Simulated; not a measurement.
# Li2Zn2P2, BLYP: a self-consistent calculation at fixed positions

Program: an electronic-structure code (development build), plane waves with its own PAW datasets. The cell is a known structure type with other elements put in, at an estimated volume, with no exact symmetry. It was generated, and needn't be a real material.

## Input

Lengths are in Å, energies in eV and positions fractional. Keys for the starting density, mixing and convergence are left out.

```yaml
crystal:
  lattice:
    - [-2.80220967, 5.50782944, 2.83025158]
    - [2.83127327, 0.03199741, 2.79532136]
    - [2.90492567, 2.82610122, -0.041656]
  atoms:
    - { symbol: Li, position: [0.389825, 0.131991, 0.710425] }
    - { symbol: Li, position: [0.884632, 0.631392, 0.760809] }
    - { symbol: Zn, position: [0.169612, 0.347787, 0.211973] }
    - { symbol: Zn, position: [0.616094, 0.851058, 0.23136] }
    - { symbol: P, position: [0.02188, 0.013187, 0.943528] }
    - { symbol: P, position: [0.512386, 0.525735, 0.020631] }
kpoints:
  mp_grid: { grid: [3, 5, 5], shift: [0.5, 0.0, 0.0] }
magnetization:
  spin_polarized: false
scf:
  occupations: { method: fermi_dirac }
  lower_state_search: "off"
hamiltonian:
  pseudopotentials: { kind: paw }
  xc: blyp
basis:
  ecutwfc: 420
```

## Result

- Free energy: -8588.8967 eV per cell, -1431.4828 eV per atom (its zero depends on the PAW datasets)
- Energy extrapolated to zero smearing: -8588.8964 eV per cell
- Valence electrons: 40
- k-points at the start of the run: 38
- Spin: not polarised

Electrons near each atom are the smooth valence density's integral over a sphere (radii in Å: Li 1.40, Zn 1.40, P 1.39). The spheres may overlap, only waves up to 11 Å⁻¹ are summed, and the values aren't ionic charges.

| Atom | Electrons |
|---|---|
| Li 1 | 3.24 |
| Li 2 | 3.04 |
| Zn 3 | 11.51 |
| Zn 4 | 11.54 |
| P 5 | 4.69 |
| P 6 | 5.03 |

Long-wave Fourier components of the smooth valence density, as the integral over the cell of the density times exp(-iG·r), in electrons:

| h k l | d, Å | Re | Im |
|---|---|---|---|
| 1 0 0 | 6.474 | -2.87 | -2.48 |
| 0 1 1 | 3.443 | -1.03 | 0.68 |
| 1 0 1 | 3.409 | -1.05 | 2.71 |
| 0 1 0 | 3.385 | 0.14 | 0.06 |
| 0 0 1 | 3.324 | 7.24 | -13.1 |
| 1 1 1 | 3.260 | 0.25 | 12.7 |
| 2 0 0 | 3.237 | 1.17 | -13.2 |
| 1 -1 0 | 3.212 | 8.78 | 12.8 |
| 1 -1 -1 | 2.859 | -14.7 | 7.12 |
| 1 1 0 | 2.824 | -16.5 | -1.12 |
| 2 0 1 | 2.781 | -16.0 | 0.62 |
| 1 0 -1 | 2.647 | 2.03 | -3.52 |
| 2 1 1 | 2.569 | 2.88 | -2.21 |
| 2 -1 0 | 2.545 | 2.03 | -4.99 |

This state isn't known to be the ground state.
